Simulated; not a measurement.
# FeAl, PBE: a self-consistent calculation at fixed positions

Program: an electronic-structure code (development build), plane waves with its own PAW datasets. The cell is a slab in vacuum. It was generated, and needn't be a real material.

## Input

Lengths are in Å, energies in eV and positions fractional. Keys for the starting density, mixing and convergence are left out.

```yaml
crystal:
  lattice:
    - [2.983401, 0.0, 0.0]
    - [0.000398, 2.940635, 0.0]
    - [0.0, 0.0, 15.735897]
  atoms:
    - { symbol: Fe, position: [0.42078, 0.531521, 0.134909] }
    - { symbol: Al, position: [0.94472, 0.959026, 0.052981] }
kpoints:
  mp_grid: { grid: [6, 6, 1], shift: [0.0, 0.5, 0.0] }
magnetization:
  spin_polarized: false
scf:
  occupations: { method: fermi_dirac }
  lower_state_search: "off"
hamiltonian:
  pseudopotentials: { kind: paw }
  xc: pbe
basis:
  ecutwfc: 420
```

## Result

- Free energy: -5015.6153 eV per cell, -2507.8076 eV per atom (its zero depends on the PAW datasets)
- Energy extrapolated to zero smearing: -5015.5340 eV per cell
- Valence electrons: 19
- k-points at the start of the run: 18
- Spin: not polarised

Electrons near each atom are the smooth valence density's integral over a sphere (radii in Å: Fe 1.40, Al 1.40). The spheres may overlap, only waves up to 11 Å⁻¹ are summed, and the values aren't ionic charges.

| Atom | Electrons |
|---|---|
| Fe 1 | 15.52 |
| Al 2 | 2.21 |

Long-wave Fourier components of the smooth valence density, as its integral over the cell times exp(-iG·r), in electrons:

| h k l | d, Å | Re | Im |
|---|---|---|---|
| 0 0 1 | 15.736 | 13.1 | -12.8 |
| 0 0 2 | 7.868 | -0.01 | -16.5 |
| 0 0 3 | 5.245 | -10.8 | -9.63 |
| 0 0 4 | 3.934 | -12.5 | 1.89 |
| 0 0 5 | 3.147 | -5.72 | 9.76 |
| 1 0 0 | 2.983 | -9.58 | -5.30 |
| 0 1 0 | 2.941 | -10.7 | 2.37 |
| 1 0 1 | 2.931 | -10.2 | 3.71 |
| 1 0 -1 | 2.931 | -2.31 | -10.7 |
| 0 1 1 | 2.891 | -5.30 | 9.58 |
| 0 1 -1 | 2.891 | -8.70 | -6.41 |
| 1 0 2 | 2.790 | -3.86 | 9.91 |
| 1 0 -2 | 2.790 | 6.34 | -8.64 |
| 0 1 2 | 2.755 | 3.56 | 10.1 |

This state isn't known to be the ground state.
